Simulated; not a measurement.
# Te2Cs4O6, BLYP with spin-orbit coupling: a self-consistent calculation at fixed positions

Program: an electronic-structure code (development build), plane waves with its own PAW datasets. The cell is a known structure type with other elements put in, at an estimated volume. It was generated, and needn't be a real material.

## Input

Lengths are in Å, energies in eV and positions fractional. Keys for the starting density, mixing and convergence are left out.

```yaml
crystal:
  lattice:
    - [0.0, 6.593414, 0.0]
    - [5.718362, -3.296707, 0.0]
    - [0.0, 0.0, -7.621091]
  atoms:
    - { symbol: Te, position: [0.34, 0.68, 0.648] }
    - { symbol: Te, position: [0.66, 0.32, 0.352] }
    - { symbol: Cs, position: [0.666, 0.332, 0.875] }
    - { symbol: Cs, position: [0.334, 0.668, 0.125] }
    - { symbol: O, position: [0.766, 0.532, 0.546] }
    - { symbol: O, position: [0.234, 0.468, 0.454] }
    - { symbol: Cs, position: [0.0, 0.0, 0.5] }
    - { symbol: Cs, position: [0.0, 0.0, 0.0] }
    - { symbol: O, position: [0.19, 0.81, 0.781] }
    - { symbol: O, position: [0.38, 0.19, 0.219] }
    - { symbol: O, position: [0.81, 0.19, 0.219] }
    - { symbol: O, position: [0.62, 0.81, 0.781] }
kpoints:
  mp_grid: { grid: [3, 3, 3], shift: [0.0, 0.5, 0.0] }
magnetization:
  noncollinear: true
  spin_orbit: true
scf:
  occupations: { method: gaussian, width: 0.0155 }
hamiltonian:
  pseudopotentials: { kind: paw_fr }
  xc: blyp
basis:
  ecutwfc: 420
```

## Result

- Free energy: -40186.4350 eV per cell, -3348.8696 eV per atom (its zero depends on the PAW datasets)
- Energy extrapolated to zero smearing: -40186.4346 eV per cell
- Valence electrons: 104
- k-points at the start of the run: 10
- Spin: spinor wavefunctions, with every site's spin moment under 0.01 μB

Electrons near each atom are the smooth valence density's integral over a sphere (radii in Å: Te 1.40, Cs 1.40, O 0.95). The spheres may overlap, only waves up to 11 Å⁻¹ are summed, and the values aren't ionic charges.

| Atom | Electrons |
|---|---|
| Te 1 | 14.70 |
| Te 2 | 14.70 |
| Cs 3 | 6.71 |
| Cs 4 | 6.71 |
| O 5 | 5.63 |
| O 6 | 5.63 |
| Cs 7 | 6.75 |
| Cs 8 | 6.75 |
| O 9 | 5.67 |
| O 10 | 5.67 |
| O 11 | 5.67 |
| O 12 | 5.67 |

Long-wave Fourier components of the smooth valence density, as the integral over the cell of the density times exp(-iG·r), in electrons:

| h k l | d, Å | Re | Im |
|---|---|---|---|
| 0 0 1 | 7.621 | -13.5 | 0.00 |
| 0 1 0 | 5.718 | -7.41 | 0.00 |
| 1 0 0 | 5.712 | -10.8 | 0.00 |
| 1 -1 0 | 5.712 | -10.8 | 0.00 |
| 0 1 1 | 4.574 | -17.5 | 0.00 |
| 0 1 -1 | 4.574 | 45.9 | 0.00 |
| 1 0 1 | 4.571 | 11.2 | 0.00 |
| 1 0 -1 | 4.571 | -7.19 | 0.00 |
| 1 -1 1 | 4.571 | -7.19 | 0.00 |
| 1 -1 -1 | 4.571 | 11.2 | 0.00 |
| 0 0 2 | 3.811 | -7.71 | 0.00 |
| 1 1 0 | 3.300 | 32.1 | 0.00 |
| 1 -2 0 | 3.300 | 32.1 | 0.00 |
| 2 -1 0 | 3.297 | 26.5 | 0.00 |

A later search on this cell and these settings reached a state 12 meV per atom lower, so the state above isn't the ground state.
